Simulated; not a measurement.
# BaEr2CoO5, PBE: a self-consistent calculation at fixed positions

Program: an electronic-structure code (development build), plane waves with its own PAW datasets. The cell is a slab in vacuum. It was generated, and needn't be a real material.

## Input

Lengths are in Å, energies in eV and positions fractional. Keys for the starting density, mixing and convergence are left out.

```yaml
crystal:
  lattice:
    - [5.733942, 0.0, 0.0]
    - [-0.11507, 3.855934, 0.0]
    - [0.0, 0.0, 14.657674]
  atoms:
    - { symbol: Ba, position: [0.238006, 0.255032, 0.200324] }
    - { symbol: Er, position: [0.783876, 0.183188, 0.038727], spin: 3.0 }
    - { symbol: Er, position: [0.710506, 0.244544, 0.379848], spin: 3.0 }
    - { symbol: Co, position: [0.715023, 0.719118, 0.196227], spin: 3.0 }
    - { symbol: O, position: [0.702703, 0.217047, 0.207672] }
    - { symbol: O, position: [0.470947, 0.797346, 0.336657] }
    - { symbol: O, position: [0.955243, 0.738196, 0.345241] }
    - { symbol: O, position: [0.037225, 0.724707, 0.085294] }
    - { symbol: O, position: [0.495469, 0.739614, 0.100064] }
kpoints:
  mp_grid: { grid: [3, 5, 1], shift: [0.5, 0.0, 0.0] }
magnetization:
  spin_polarized: true
scf:
  occupations: { method: fermi_dirac }
hamiltonian:
  pseudopotentials: { kind: paw }
  xc: pbe
basis:
  ecutwfc: 420
```

## Result

- Free energy: -38090.9240 eV per cell, -4232.3249 eV per atom (its zero depends on the PAW datasets)
- Energy extrapolated to zero smearing: -38090.7546 eV per cell
- Valence electrons: 101
- k-points at the start of the run: 8
- Spin: collinear
- Total spin moment of the cell: about 7.7 μB

Electrons near each atom are the smooth valence density's integral over a sphere (radii in Å: Ba 1.40, Er 1.40, Co 1.39, O 0.95). The spheres may overlap, only waves up to 11 Å⁻¹ are summed, and the values aren't ionic charges. The spin moments are the program's own, from other spheres that don't overlap.

| Atom | Electrons | Spin moment, μB |
|---|---|---|
| Ba 1 | 7.37 | 0.00 |
| Er 2 | 19.83 | 2.46 |
| Er 3 | 19.82 | 2.63 |
| Co 4 | 16.83 | 1.83 |
| O 5 | 5.66 | 0.10 |
| O 6 | 5.50 | 0.20 |
| O 7 | 5.47 | 0.08 |
| O 8 | 5.50 | 0.11 |
| O 9 | 5.55 | 0.08 |

Long-wave Fourier components of the smooth valence density, as its integral over the cell times exp(-iG·r), in electrons:

| h k l | d, Å | Re | Im |
|---|---|---|---|
| 0 0 1 | 14.658 | 18.7 | -67.2 |
| 0 0 2 | 7.329 | -5.39 | -7.03 |
| 1 0 0 | 5.731 | -5.30 | 49.0 |
| 1 0 1 | 5.338 | 34.8 | 14.3 |
| 1 0 -1 | 5.338 | -23.3 | 0.05 |
| 0 0 3 | 4.886 | 12.9 | -23.4 |
| 1 0 2 | 4.515 | 5.35 | 1.75 |
| 1 0 -2 | 4.515 | 10.6 | 7.60 |
| 0 1 0 | 3.856 | 5.49 | -7.31 |
| 0 1 1 | 3.729 | 6.38 | 1.33 |
| 0 1 -1 | 3.729 | 1.27 | 2.81 |
| 1 0 3 | 3.718 | 18.7 | 9.17 |
| 1 0 -3 | 3.718 | -9.85 | 14.2 |
| 0 0 4 | 3.664 | -13.7 | -4.31 |

This state isn't known to be the ground state. An open f shell has many self-consistent states, and a run often ends in a higher one.
